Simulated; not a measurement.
# Tl2Br2C4Si2N2, a composed functional: a self-consistent calculation at fixed positions

Program: an electronic-structure code (development build), plane waves with its own PAW datasets. The cell is a stack of two films. It was generated, and needn't be a real material.

## Input

Lengths are in Å, energies in eV and positions fractional. Keys for the starting density, mixing and convergence are left out.

```yaml
crystal:
  lattice:
    - [3.77432, 0.107793, 0.02322]
    - [-0.107781, -4.149878, -0.034289]
    - [0.073608, 0.108705, 12.817567]
  atoms:
    - { symbol: Tl, position: [0.21957, 0.616889, 0.080963] }
    - { symbol: Tl, position: [0.227232, 0.641416, 0.409235] }
    - { symbol: Br, position: [0.711165, 0.126499, 0.243137] }
    - { symbol: Br, position: [0.742476, 0.150071, 0.574498] }
    - { symbol: C, position: [0.832409, 0.392209, 0.946639] }
    - { symbol: C, position: [0.868205, 0.90326, 0.792801] }
    - { symbol: Si, position: [0.364691, 0.361268, 0.801111] }
    - { symbol: Si, position: [0.373022, 0.872553, 0.944927] }
    - { symbol: "N", position: [0.645599, 0.142499, 0.872234] }
    - { symbol: "N", position: [0.103538, 0.614437, 0.875672] }
    - { symbol: C, position: [0.099702, 0.135842, 0.716208] }
    - { symbol: C, position: [0.637988, 0.633938, 0.718579] }
kpoints:
  mp_grid: { grid: [5, 4, 2], shift: [0.0, 0.0, 0.0] }
magnetization:
  spin_polarized: false
scf:
  occupations: { method: fermi_dirac, width: 0.0246 }
  lower_state_search: "off"
hamiltonian:
  pseudopotentials: { kind: paw }
  xc: { exchange: { rpw86: 0.52, pbe: 0.48 }, correlation: lda }
basis:
  ecutwfc: 420
```

## Result

- Free energy: -31962.5124 eV per cell, -2663.5427 eV per atom (its zero depends on the PAW datasets)
- Energy extrapolated to zero smearing: -31962.5086 eV per cell
- Valence electrons: 74
- k-points at the start of the run: 22
- Spin: not polarised

Electrons near each atom are the smooth valence density's integral over a sphere (radii in Å: Tl 1.40, Br 1.40, C 1.06, Si 1.40, N 1.02). The spheres may overlap, only waves up to 11 Å⁻¹ are summed, and the values aren't ionic charges.

| Atom | Electrons |
|---|---|
| Tl 1 | 11.53 |
| Tl 2 | 11.13 |
| Br 3 | 6.05 |
| Br 4 | 5.99 |
| C 5 | 3.90 |
| C 6 | 3.95 |
| Si 7 | 5.61 |
| Si 8 | 5.03 |
| N 9 | 5.42 |
| N 10 | 5.32 |
| C 11 | 3.92 |
| C 12 | 3.72 |

Long-wave Fourier components of the smooth valence density, as its integral over the cell times exp(-iG·r), in electrons:

| h k l | d, Å | Re | Im |
|---|---|---|---|
| 0 0 1 | 12.816 | 9.31 | 7.84 |
| 0 0 2 | 6.408 | 0.99 | 9.13 |
| 0 0 3 | 4.272 | -2.88 | -7.58 |
| 0 1 0 | 4.145 | -7.15 | 5.55 |
| 0 1 -1 | 3.962 | -9.43 | -3.05 |
| 0 1 1 | 3.925 | 0.96 | 6.06 |
| 1 0 0 | 3.770 | 3.68 | -5.70 |
| 1 0 1 | 3.628 | -7.06 | -0.77 |
| 1 0 -1 | 3.606 | 9.55 | -2.91 |
| 0 1 -2 | 3.506 | -5.45 | 7.73 |
| 0 1 2 | 3.455 | -11.3 | 3.46 |
| 1 0 2 | 3.265 | 3.10 | -7.53 |
| 1 0 -2 | 3.234 | -0.49 | -9.42 |
| 0 0 4 | 3.204 | -6.75 | 0.20 |

This state isn't known to be the ground state.
